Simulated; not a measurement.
# Au6Sr2CuSe, r2SCAN +U: a self-consistent calculation at fixed positions

Program: an electronic-structure code (development build), plane waves with its own PAW datasets. The cell is a known structure type with other elements put in, at an estimated volume. It was generated, and needn't be a real material.

## Input

Lengths are in Å, energies in eV and positions fractional. Keys for the starting density, mixing and convergence are left out.

```yaml
crystal:
  lattice:
    - [0.0, 6.07329, 0.0]
    - [6.07329, 0.0, 0.0]
    - [3.036645, 3.036645, -4.734008]
  atoms:
    - { symbol: Au, position: [0.206, 0.297, 0.0] }
    - { symbol: Au, position: [0.297, 0.794, 0.0] }
    - { symbol: Au, position: [0.794, 0.703, 0.0] }
    - { symbol: Au, position: [0.703, 0.206, 0.0] }
    - { symbol: Au, position: [0.28, 0.28, 0.44] }
    - { symbol: Au, position: [0.72, 0.72, 0.56] }
    - { symbol: Sr, position: [0.75, 0.25, 0.5] }
    - { symbol: Sr, position: [0.25, 0.75, 0.5] }
    - { symbol: Cu, position: [0.0, 0.0, 0.0], spin: 1.0 }
    - { symbol: Se, position: [0.5, 0.5, 0.0] }
kpoints:
  mp_grid: { grid: [4, 4, 4], shift: [0.0, 0.0, 0.0] }
magnetization:
  spin_polarized: true
scf:
  occupations: { method: fermi_dirac, width: 0.0195 }
hamiltonian:
  pseudopotentials: { kind: paw }
  xc: r2scan
  hubbard:
    projectors: all-electron-ortho-atomic
    sites: [{ species: Cu, l: d, u_eff: 5.16 }]
    double_counting: amf
basis:
  ecutwfc: 500
```

## Result

- Free energy: -98191.9496 eV per cell, -9819.1950 eV per atom (its zero depends on the PAW datasets)
- Energy extrapolated to zero smearing: -98191.9473 eV per cell
- Valence electrons: 169
- k-points at the start of the run: 14
- Spin: collinear, with every site's spin moment under 0.01 μB

Electrons near each atom are the smooth valence density's integral over a sphere (radii in Å: Au 1.40, Sr 1.40, Cu 1.40, Se 1.40). The spheres may overlap, only waves up to 11 Å⁻¹ are summed, and the values aren't ionic charges.

| Atom | Electrons |
|---|---|
| Au 1 | 18.42 |
| Au 2 | 18.42 |
| Au 3 | 18.42 |
| Au 4 | 18.42 |
| Au 5 | 18.40 |
| Au 6 | 18.40 |
| Sr 7 | 8.23 |
| Sr 8 | 8.23 |
| Cu 9 | 20.10 |
| Se 10 | 18.03 |

Eigenvalues of the Hubbard occupation matrices (spin up; spin down):

- Cu 9 3d: 0.92 0.94 0.99 0.99 0.99; 0.92 0.94 0.99 0.99 0.99

Long-wave Fourier components of the smooth valence density, as its integral over the cell times exp(-iG·r), in electrons:

| h k l | d, Å | Re | Im |
|---|---|---|---|
| 0 1 0 | 5.112 | -2.95 | 0.00 |
| 1 0 0 | 5.112 | -2.95 | 0.00 |
| 0 1 1 | 5.112 | -2.95 | 0.00 |
| 1 0 1 | 5.112 | -2.95 | 0.00 |
| 0 0 1 | 4.734 | 49.6 | 0.00 |
| 1 1 1 | 4.295 | 41.3 | 0.00 |
| 1 -1 0 | 4.295 | 41.3 | 0.00 |
| 1 1 0 | 3.181 | 9.15 | 0.00 |
| 1 -1 1 | 3.181 | 9.15 | 0.00 |
| 1 -1 -1 | 3.181 | 9.15 | 0.00 |
| 1 1 2 | 3.181 | 9.15 | 0.00 |
| 0 2 1 | 3.037 | 18.8 | 0.00 |
| 2 0 1 | 3.037 | 18.8 | 0.00 |
| 0 1 2 | 2.800 | 15.1 | 0.00 |

This state isn't known to be the ground state.
